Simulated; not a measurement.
# W8Zr4H, PBE: a self-consistent calculation at fixed positions

Program: an electronic-structure code (development build), plane waves with its own PAW datasets. The cell is a crystal's, with a point defect. It was generated, and needn't be a real material.

## Input

Lengths are in Å, energies in eV and positions fractional. Keys for the starting density, mixing and convergence are left out.

```yaml
crystal:
  lattice:
    - [-3.883335, 0.066525, 3.965927]
    - [3.823257, 0.032882, 3.905849]
    - [-0.033644, 7.248612, 0.099407]
  atoms:
    - { symbol: W, position: [0.012514, 0.240772, 0.625222] }
    - { symbol: W, position: [0.4933, 0.741671, 0.125995] }
    - { symbol: W, position: [0.253725, 0.49343, 0.877322] }
    - { symbol: W, position: [0.747781, 0.003742, 0.372805] }
    - { symbol: W, position: [0.255924, 2.8e-05, 0.379094] }
    - { symbol: W, position: [0.742119, 0.502256, 0.870196] }
    - { symbol: W, position: [0.99975, 0.744952, 0.637022] }
    - { symbol: W, position: [0.494556, 0.256215, 0.116519] }
    - { symbol: Zr, position: [0.996354, 0.001269, 0.996908] }
    - { symbol: Zr, position: [0.48728, 0.504176, 0.505491] }
    - { symbol: Zr, position: [0.017976, 0.490449, 0.256111] }
    - { symbol: Zr, position: [0.49929, 0.003708, 0.751994] }
    - { symbol: H, position: [0.515554, 0.85986, 0.498065] }
kpoints:
  mp_grid: { grid: [3, 4, 3], shift: [0.0, 0.5, 0.5] }
magnetization:
  spin_polarized: false
scf:
  occupations: { method: fermi_dirac }
  lower_state_search: "off"
hamiltonian:
  pseudopotentials: { kind: paw }
  xc: pbe
basis:
  ecutwfc: 420
```

## Result

- Free energy: -99830.5842 eV per cell, -7679.2757 eV per atom (its zero depends on the PAW datasets)
- Energy extrapolated to zero smearing: -99830.4773 eV per cell
- Valence electrons: 161
- k-points at the start of the run: 18
- Spin: not polarised

Electrons near each atom are the smooth valence density's integral over a sphere (radii in Å: W 1.40, Zr 1.40, H 0.66). The spheres may overlap, only waves up to 11 Å⁻¹ are summed, and the values aren't ionic charges.

| Atom | Electrons |
|---|---|
| W 1 | 12.71 |
| W 2 | 12.70 |
| W 3 | 12.76 |
| W 4 | 12.69 |
| W 5 | 12.79 |
| W 6 | 12.74 |
| W 7 | 12.72 |
| W 8 | 12.77 |
| Zr 9 | 10.02 |
| Zr 10 | 10.10 |
| Zr 11 | 10.01 |
| Zr 12 | 10.10 |
| H 13 | 0.83 |

Long-wave Fourier components of the smooth valence density, as its integral over the cell times exp(-iG·r), in electrons:

| h k l | d, Å | Re | Im |
|---|---|---|---|
| 0 0 1 | 7.247 | -0.30 | 1.88 |
| 1 0 0 | 5.548 | -2.32 | -3.35 |
| 0 1 0 | 5.464 | -0.18 | -0.54 |
| 1 0 1 | 4.459 | -12.6 | 12.9 |
| 0 1 1 | 4.388 | -13.4 | -12.2 |
| 1 0 -1 | 4.354 | -10.7 | -11.2 |
| 0 1 -1 | 4.338 | -12.5 | 10.6 |
| 1 1 0 | 3.934 | -0.19 | 0.63 |
| 1 -1 0 | 3.853 | 1.97 | 2.69 |
| 0 0 2 | 3.623 | 0.12 | 0.65 |
| 1 1 1 | 3.496 | 1.85 | 1.27 |
| 1 1 -1 | 3.420 | 1.89 | 1.87 |
| 1 -1 1 | 3.414 | 4.38 | 0.25 |
| 1 -1 -1 | 3.390 | -1.01 | -2.98 |

This state isn't known to be the ground state.
